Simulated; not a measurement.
# B4Au4, PBE: a self-consistent calculation at fixed positions

Program: an electronic-structure code (development build), plane waves with its own PAW datasets. The cell is a known structure type with other elements put in, at an estimated volume. It was generated, and needn't be a real material.

## Input

Lengths are in Å, energies in eV and positions fractional. Keys for the starting density, mixing and convergence are left out.

```yaml
crystal:
  lattice:
    - [4.505231, 0.0, 0.0]
    - [0.0, 4.505231, 0.0]
    - [0.0, 0.0, 4.505231]
  atoms:
    - { symbol: B, position: [0.84, 0.84, 0.84] }
    - { symbol: B, position: [0.66, 0.16, 0.34] }
    - { symbol: B, position: [0.34, 0.66, 0.16] }
    - { symbol: B, position: [0.16, 0.34, 0.66] }
    - { symbol: Au, position: [0.14, 0.14, 0.14] }
    - { symbol: Au, position: [0.36, 0.86, 0.64] }
    - { symbol: Au, position: [0.64, 0.36, 0.86] }
    - { symbol: Au, position: [0.86, 0.64, 0.36] }
kpoints:
  mp_grid: { grid: [4, 4, 4], shift: [0.5, 0.5, 0.5] }
magnetization:
  spin_polarized: false
scf:
  occupations: { method: fermi_dirac }
  lower_state_search: "off"
hamiltonian:
  pseudopotentials: { kind: paw }
  xc: pbe
basis:
  ecutwfc: 420
```

## Result

- Free energy: -53209.9744 eV per cell, -6651.2468 eV per atom (its zero depends on the PAW datasets)
- Energy extrapolated to zero smearing: -53209.9192 eV per cell
- Valence electrons: 88
- k-points at the start of the run: 4
- Spin: not polarised

Electrons near each atom are the smooth valence density's integral over a sphere (radii in Å: B 1.15, Au 1.40). The spheres may overlap, only waves up to 11 Å⁻¹ are summed, and the values aren't ionic charges.

| Atom | Electrons |
|---|---|
| B 1 | 2.63 |
| B 2 | 2.63 |
| B 3 | 2.63 |
| B 4 | 2.63 |
| Au 5 | 18.26 |
| Au 6 | 18.26 |
| Au 7 | 18.26 |
| Au 8 | 18.26 |

Long-wave Fourier components of the smooth valence density, as its integral over the cell times exp(-iG·r), in electrons:

| h k l | d, Å | Re | Im |
|---|---|---|---|
| 0 1 1 | 3.186 | 0.00 | -21.5 |
| 0 1 -1 | 3.186 | 0.00 | -21.5 |
| 1 0 1 | 3.186 | 0.00 | -21.5 |
| 1 0 -1 | 3.186 | 0.00 | 21.5 |
| 1 1 0 | 3.186 | 0.00 | -21.5 |
| 1 -1 0 | 3.186 | 0.00 | -21.5 |
| 1 1 1 | 2.601 | 11.1 | 16.2 |
| 1 1 -1 | 2.601 | 11.1 | -16.2 |
| 1 -1 1 | 2.601 | 11.1 | -16.2 |
| 1 -1 -1 | 2.601 | 11.1 | 16.2 |
| 0 0 2 | 2.253 | -7.43 | 0.00 |
| 0 2 0 | 2.253 | -7.43 | 0.00 |
| 2 0 0 | 2.253 | -7.43 | 0.00 |
| 0 1 2 | 2.015 | 0.00 | -17.0 |

This state isn't known to be the ground state.
